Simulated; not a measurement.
# P4K4Pd2, PBE: a self-consistent calculation at fixed positions

Program: an electronic-structure code (development build), plane waves with its own PAW datasets. The cell is strained, with displaced atoms. It was generated, and needn't be a real material.

## Input

Lengths are in Å, energies in eV and positions fractional. Keys for the starting density, mixing and convergence are left out.

```yaml
crystal:
  lattice:
    - [6.320409, 0.026985, -0.043645]
    - [3.130697, -7.015391, -0.142512]
    - [0.04052, -0.10247, -5.955582]
  atoms:
    - { symbol: P, position: [0.249694, 0.780567, 0.745872] }
    - { symbol: P, position: [0.717783, 0.224037, 0.257427] }
    - { symbol: P, position: [0.045579, 0.223878, 0.237098] }
    - { symbol: P, position: [0.93524, 0.783298, 0.746381] }
    - { symbol: K, position: [0.411883, 0.173658, 0.751912] }
    - { symbol: K, position: [0.587216, 0.835323, 0.244712] }
    - { symbol: Pd, position: [0.006218, 0.011318, 0.995423] }
    - { symbol: Pd, position: [0.997147, 0.99631, 0.515903] }
    - { symbol: K, position: [0.729251, 0.578667, 0.74956] }
    - { symbol: K, position: [0.268164, 0.43053, 0.243493] }
kpoints:
  mp_grid: { grid: [3, 3, 3], shift: [0.5, 0.0, 0.0] }
magnetization:
  spin_polarized: false
scf:
  occupations: { method: fermi_dirac }
  lower_state_search: "off"
hamiltonian:
  pseudopotentials: { kind: paw }
  xc: pbe
basis:
  ecutwfc: 420
```

## Result

- Free energy: -23121.0037 eV per cell, -2312.1004 eV per atom (its zero depends on the PAW datasets)
- Energy extrapolated to zero smearing: -23120.9994 eV per cell
- Valence electrons: 92
- k-points at the start of the run: 14
- Spin: not polarised

Electrons near each atom are the smooth valence density's integral over a sphere (radii in Å: P 1.39, K 1.40, Pd 1.40). The spheres may overlap, only waves up to 11 Å⁻¹ are summed, and the values aren't ionic charges.

| Atom | Electrons |
|---|---|
| P 1 | 5.15 |
| P 2 | 4.83 |
| P 3 | 4.95 |
| P 4 | 5.17 |
| K 5 | 7.83 |
| K 6 | 7.82 |
| Pd 7 | 17.49 |
| Pd 8 | 17.66 |
| K 9 | 8.05 |
| K 10 | 8.04 |

Long-wave Fourier components of the smooth valence density, as its integral over the cell times exp(-iG·r), in electrons:

| h k l | d, Å | Re | Im |
|---|---|---|---|
| 0 1 0 | 7.026 | 29.9 | -0.69 |
| 0 0 1 | 5.952 | 0.67 | 2.07 |
| 1 0 0 | 5.783 | 24.0 | -0.03 |
| 1 1 0 | 5.745 | 20.2 | -0.07 |
| 0 1 1 | 4.621 | -7.57 | 0.33 |
| 0 1 -1 | 4.466 | 7.14 | -3.62 |
| 1 1 1 | 4.190 | 0.99 | -0.65 |
| 1 0 -1 | 4.151 | 2.23 | -3.43 |
| 1 0 1 | 4.145 | -2.22 | 1.08 |
| 1 1 -1 | 4.080 | -2.18 | -3.93 |
| 1 -1 0 | 3.779 | 31.6 | 0.17 |
| 1 2 0 | 3.747 | 32.2 | -1.88 |
| 0 2 0 | 3.513 | 17.6 | -0.94 |
| 1 2 1 | 3.224 | -21.9 | -1.10 |

This state isn't known to be the ground state.
